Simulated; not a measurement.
# CdSe, r2SCAN: a self-consistent calculation at fixed positions

Program: an electronic-structure code (development build), plane waves with its own PAW datasets. The cell is a known structure type with other elements put in, then strained and with its atoms displaced. It was generated, and needn't be a real material.

## Input

Lengths are in Å, energies in eV and positions fractional. Keys for the starting density, mixing and convergence are left out.

```yaml
crystal:
  lattice:
    - [-0.000187, 3.0242, 3.024141]
    - [3.02431, -0.000168, 3.024122]
    - [3.024404, 3.024275, -0.000262]
  atoms:
    - { symbol: Cd, position: [0.964265, 0.00289, 0.024004] }
    - { symbol: Se, position: [0.26634, 0.20376, 0.241679] }
kpoints:
  mp_grid: { grid: [5, 5, 5], shift: [0.0, 0.0, 0.0] }
magnetization:
  spin_polarized: false
scf:
  occupations: { method: fermi_dirac }
  lower_state_search: "off"
hamiltonian:
  pseudopotentials: { kind: paw }
  xc: r2scan
basis:
  ecutwfc: 500
```

## Result

- Free energy: -13747.6377 eV per cell, -6873.8188 eV per atom (its zero depends on the PAW datasets)
- Energy extrapolated to zero smearing: -13747.6376 eV per cell
- Valence electrons: 36
- k-points at the start of the run: 63
- Spin: not polarised

Electrons near each atom are the smooth valence density's integral over a sphere (radii in Å: Cd 1.40, Se 1.40). The spheres may overlap, only waves up to 11 Å⁻¹ are summed, and the values aren't ionic charges.

| Atom | Electrons |
|---|---|
| Cd 1 | 18.78 |
| Se 2 | 15.18 |

Long-wave Fourier components of the smooth valence density, as its integral over the cell times exp(-iG·r), in electrons:

| h k l | d, Å | Re | Im |
|---|---|---|---|
| 0 0 1 | 3.492 | 15.1 | -14.2 |
| 1 0 0 | 3.492 | 13.1 | -8.65 |
| 0 1 0 | 3.492 | 18.1 | -11.7 |
| 1 1 1 | 3.492 | 11.8 | 12.4 |
| 0 1 1 | 3.025 | 3.00 | -5.97 |
| 1 0 1 | 3.024 | 2.54 | 1.55 |
| 1 1 0 | 3.024 | 2.46 | 0.73 |
| 1 0 -1 | 2.139 | 17.5 | 2.44 |
| 1 -1 0 | 2.139 | 17.4 | -0.72 |
| 0 1 -1 | 2.139 | 18.0 | 3.28 |
| 1 1 2 | 2.139 | 17.9 | 1.41 |
| 1 2 1 | 2.138 | 17.2 | 4.54 |
| 2 1 1 | 2.138 | 17.8 | 3.92 |
| 1 -1 -1 | 1.824 | 10.6 | 9.51 |

This state isn't known to be the ground state.
